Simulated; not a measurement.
# Cu2As2O7, RPBE: a self-consistent calculation at fixed positions

Program: an electronic-structure code (development build), plane waves with its own PAW datasets. The cell is a slab in vacuum. It was generated, and needn't be a real material.

## Input

Lengths are in Å, energies in eV and positions fractional. Keys for the starting density, mixing and convergence are left out.

```yaml
crystal:
  lattice:
    - [4.939125, 0.0, 0.0]
    - [1.273808, -5.397291, 0.0]
    - [0.0, 0.0, 21.61397655]
  atoms:
    - { symbol: Cu, position: [0.639135, 0.580409, 0.4870555], spin: 1.0 }
    - { symbol: Cu, position: [0.738308, 0.137502, 0.57973336], spin: 1.0 }
    - { symbol: As, position: [0.189612, 0.120479, 0.46076935] }
    - { symbol: As, position: [0.172551, 0.589748, 0.60673595] }
    - { symbol: O, position: [0.040013, 0.975711, 0.4080779] }
    - { symbol: O, position: [0.925281, 0.287968, 0.50796606] }
    - { symbol: O, position: [0.467497, 0.434451, 0.56051967] }
    - { symbol: O, position: [0.455161, 0.947776, 0.50807196] }
    - { symbol: O, position: [0.718215, 0.604455, 0.39326405] }
    - { symbol: O, position: [0.941061, 0.783293, 0.56348197] }
    - { symbol: O, position: [0.354316, 0.341391, 0.42545846] }
kpoints:
  mp_grid: { grid: [4, 4, 1], shift: [0.5, 0.0, 0.0] }
magnetization:
  spin_polarized: true
scf:
  occupations: { method: fermi_dirac }
hamiltonian:
  pseudopotentials: { kind: paw }
  xc: rpbe
efield:
  axis: 3
  dipole_correction: true
basis:
  ecutwfc: 420
```

## Result

- Free energy: -26955.7297 eV per cell, -2450.5209 eV per atom (its zero depends on the PAW datasets)
- Energy extrapolated to zero smearing: -26955.6269 eV per cell
- Valence electrons: 110
- k-points at the start of the run: 8
- Spin: collinear
- Total spin moment of the cell: about 4.0 μB

Electrons near each atom are the smooth valence density's integral over a sphere (radii in Å: Cu 1.40, As 1.40, O 0.95). The spheres may overlap, only waves up to 11 Å⁻¹ are summed, and the values aren't ionic charges. The spin moments are the program's own, from other spheres that don't overlap.

| Atom | Electrons | Spin moment, μB |
|---|---|---|
| Cu 1 | 18.48 | 0.67 |
| Cu 2 | 18.52 | 0.20 |
| As 3 | 16.16 | -0.01 |
| As 4 | 14.88 | 0.00 |
| O 5 | 5.61 | 0.28 |
| O 6 | 5.75 | 0.14 |
| O 7 | 5.69 | 0.05 |
| O 8 | 5.66 | 0.14 |
| O 9 | 5.11 | 1.54 |
| O 10 | 5.73 | 0.01 |
| O 11 | 5.49 | 0.49 |

Long-wave Fourier components of the smooth valence density, as its integral over the cell times exp(-iG·r), in electrons:

| h k l | d, Å | Re | Im |
|---|---|---|---|
| 0 0 1 | 21.614 | -99.3 | 8.46 |
| 0 0 2 | 10.807 | 71.3 | -13.3 |
| 0 0 3 | 7.205 | -36.2 | 12.6 |
| 0 0 4 | 5.404 | 5.35 | -6.86 |
| 0 1 0 | 5.397 | -7.14 | -7.58 |
| 0 1 1 | 5.237 | 5.62 | 5.14 |
| 0 1 -1 | 5.237 | 5.82 | 10.4 |
| 0 1 2 | 4.829 | -2.45 | -4.20 |
| 0 1 -2 | 4.829 | -2.56 | -11.4 |
| 1 0 0 | 4.807 | -1.35 | 8.59 |
| 1 0 1 | 4.692 | 0.00 | -6.75 |
| 1 0 -1 | 4.692 | 5.74 | -10.7 |
| 1 0 2 | 4.392 | 0.49 | 5.97 |
| 1 0 -2 | 4.392 | -13.8 | 11.6 |

This state isn't known to be the ground state.
